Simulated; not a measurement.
# Th2C4, r2SCAN0: a self-consistent calculation at fixed positions

Program: an electronic-structure code (development build), plane waves with its own PAW datasets. The cell is strained, with displaced atoms. It was generated, and needn't be a real material.

## Input

Lengths are in Å, energies in eV and positions fractional. Keys for the starting density, mixing and convergence are left out.

```yaml
crystal:
  lattice:
    - [3.266671, 2.121371, -0.000592]
    - [3.266018, -2.120365, -0.000599]
    - [1.588825, 0.000233, -6.374334]
  atoms:
    - { symbol: Th, position: [0.228483, 0.755926, 0.75764] }
    - { symbol: Th, position: [0.783665, 0.160253, 0.270218] }
    - { symbol: C, position: [0.474316, 0.116299, 0.916737] }
    - { symbol: C, position: [0.833393, 0.616197, 0.598262] }
    - { symbol: C, position: [0.546159, 0.8566, 0.075841] }
    - { symbol: C, position: [0.177459, 0.38463, 0.427531] }
kpoints:
  mp_grid: { grid: [3, 3, 2], shift: [0, 0, 0] }
magnetization:
  spin_polarized: false
scf:
  occupations: { method: methfessel_paxton, width: 0.0134 }
hamiltonian:
  pseudopotentials: { kind: paw }
  xc: r2scan0
basis:
  ecutwfc: 500
```

## Result

The hybrid ran on the mesh above. Its free energy and density were then corrected to a 5×5×3 mesh, by adding the change that an r2SCAN run showed between the two meshes.

- Free energy: -27487.5569 eV per cell, -4581.2595 eV per atom (its zero depends on the PAW datasets)
- Valence electrons: 40
- k-points at the start of the run: 10
- Spin: not polarised

Electrons near each atom are the smooth valence density's integral over a sphere (radii in Å: Th 1.40, C 1.06). The spheres may overlap, only waves up to 11 Å⁻¹ are summed, and the values aren't ionic charges.

| Atom | Electrons |
|---|---|
| Th 1 | 8.78 |
| Th 2 | 8.67 |
| C 3 | 4.40 |
| C 4 | 3.99 |
| C 5 | 4.36 |
| C 6 | 3.90 |

Long-wave Fourier components of the smooth valence density, as the integral over the cell of the density times exp(-iG·r), in electrons:

| h k l | d, Å | Re | Im |
|---|---|---|---|
| 0 0 1 | 6.374 | -0.70 | 0.74 |
| 1 0 0 | 3.526 | -1.29 | 0.18 |
| 0 1 0 | 3.525 | 2.39 | 1.14 |
| 1 0 1 | 3.278 | 0.45 | -0.41 |
| 0 1 1 | 3.277 | -2.27 | -1.14 |
| 0 0 2 | 3.187 | -3.56 | 1.25 |
| 1 1 0 | 3.169 | -0.77 | 2.00 |
| 1 1 1 | 3.159 | 0.72 | -0.70 |
| 1 0 -1 | 2.923 | -11.2 | 0.05 |
| 0 1 -1 | 2.922 | 12.0 | 2.76 |
| 1 1 -1 | 2.598 | -0.25 | -0.17 |
| 1 1 2 | 2.581 | -11.9 | 0.09 |
| 1 0 2 | 2.541 | 1.28 | -0.46 |
| 0 1 2 | 2.540 | 3.89 | 0.20 |

This state isn't known to be the ground state.
